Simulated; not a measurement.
# RbN2F7Cr, r2SCAN: a self-consistent calculation at fixed positions

Program: an electronic-structure code (development build), plane waves with its own PAW datasets. The cell is a crystal's, with a point defect. It was generated, and needn't be a real material.

## Input

Lengths are in Å, energies in eV and positions fractional. Keys for the starting density, mixing and convergence are left out.

```yaml
crystal:
  lattice:
    - [6.143099, -0.075119, 0.028184]
    - [-0.048526, 4.000727, 0.042996]
    - [-2.623908, 0.091392, 5.783445]
  atoms:
    - { symbol: Rb, position: [0.504602, 0.499697, 0.001588] }
    - { symbol: "N", position: [0.19719, 0.978172, 0.311465] }
    - { symbol: "N", position: [0.788141, 0.024766, 0.673559] }
    - { symbol: F, position: [0.539452, 0.013667, 0.333519] }
    - { symbol: F, position: [0.486769, 0.993809, 0.675226] }
    - { symbol: F, position: [0.170457, 0.998284, 0.946289] }
    - { symbol: F, position: [0.839016, 0.980169, 0.048723] }
    - { symbol: F, position: [0.217821, 0.489512, 0.300854] }
    - { symbol: F, position: [0.807024, 0.538402, 0.716969] }
    - { symbol: F, position: [0.991544, 0.889651, 0.503375] }
    - { symbol: Cr, position: [0.975017, 0.468615, 0.569351] }
kpoints:
  mp_grid: { grid: [3, 5, 3], shift: [0.0, 0.0, 0.0] }
magnetization:
  spin_polarized: false
scf:
  occupations: { method: fermi_dirac }
  lower_state_search: "off"
hamiltonian:
  pseudopotentials: { kind: paw }
  xc: r2scan
basis:
  ecutwfc: 500
```

## Result

- Free energy: -13078.0917 eV per cell, -1188.9174 eV per atom (its zero depends on the PAW datasets)
- Energy extrapolated to zero smearing: -13077.9568 eV per cell
- Valence electrons: 82
- k-points at the start of the run: 23
- Spin: not polarised

Electrons near each atom are the smooth valence density's integral over a sphere (radii in Å: Rb 1.40, N 1.02, F 0.96, Cr 1.40). The spheres may overlap, only waves up to 11 Å⁻¹ are summed, and the values aren't ionic charges.

| Atom | Electrons |
|---|---|
| Rb 1 | 7.50 |
| N 2 | 3.94 |
| N 3 | 4.11 |
| F 4 | 6.55 |
| F 5 | 6.55 |
| F 6 | 6.58 |
| F 7 | 6.55 |
| F 8 | 6.53 |
| F 9 | 6.72 |
| F 10 | 6.75 |
| Cr 11 | 14.14 |

Long-wave Fourier components of the smooth valence density, as its integral over the cell times exp(-iG·r), in electrons:

| h k l | d, Å | Re | Im |
|---|---|---|---|
| 0 0 1 | 5.794 | -11.0 | 5.47 |
| 1 0 0 | 5.606 | 11.1 | 3.11 |
| 1 0 -1 | 5.238 | 1.52 | -7.56 |
| 0 1 0 | 3.999 | 8.40 | 3.31 |
| 1 0 1 | 3.395 | -22.1 | 2.71 |
| 0 1 1 | 3.324 | 4.68 | -4.75 |
| 1 -1 0 | 3.277 | -6.03 | -3.04 |
| 0 1 -1 | 3.259 | 5.76 | 2.44 |
| 1 1 0 | 3.235 | -7.95 | 2.68 |
| 1 -1 -1 | 3.228 | 11.1 | 5.84 |
| 1 0 -2 | 3.152 | -1.68 | 8.64 |
| 1 1 -1 | 3.131 | 7.15 | 3.39 |
| 2 0 -1 | 3.061 | -4.62 | -7.12 |
| 0 0 2 | 2.897 | 5.09 | -5.94 |

This state isn't known to be the ground state.
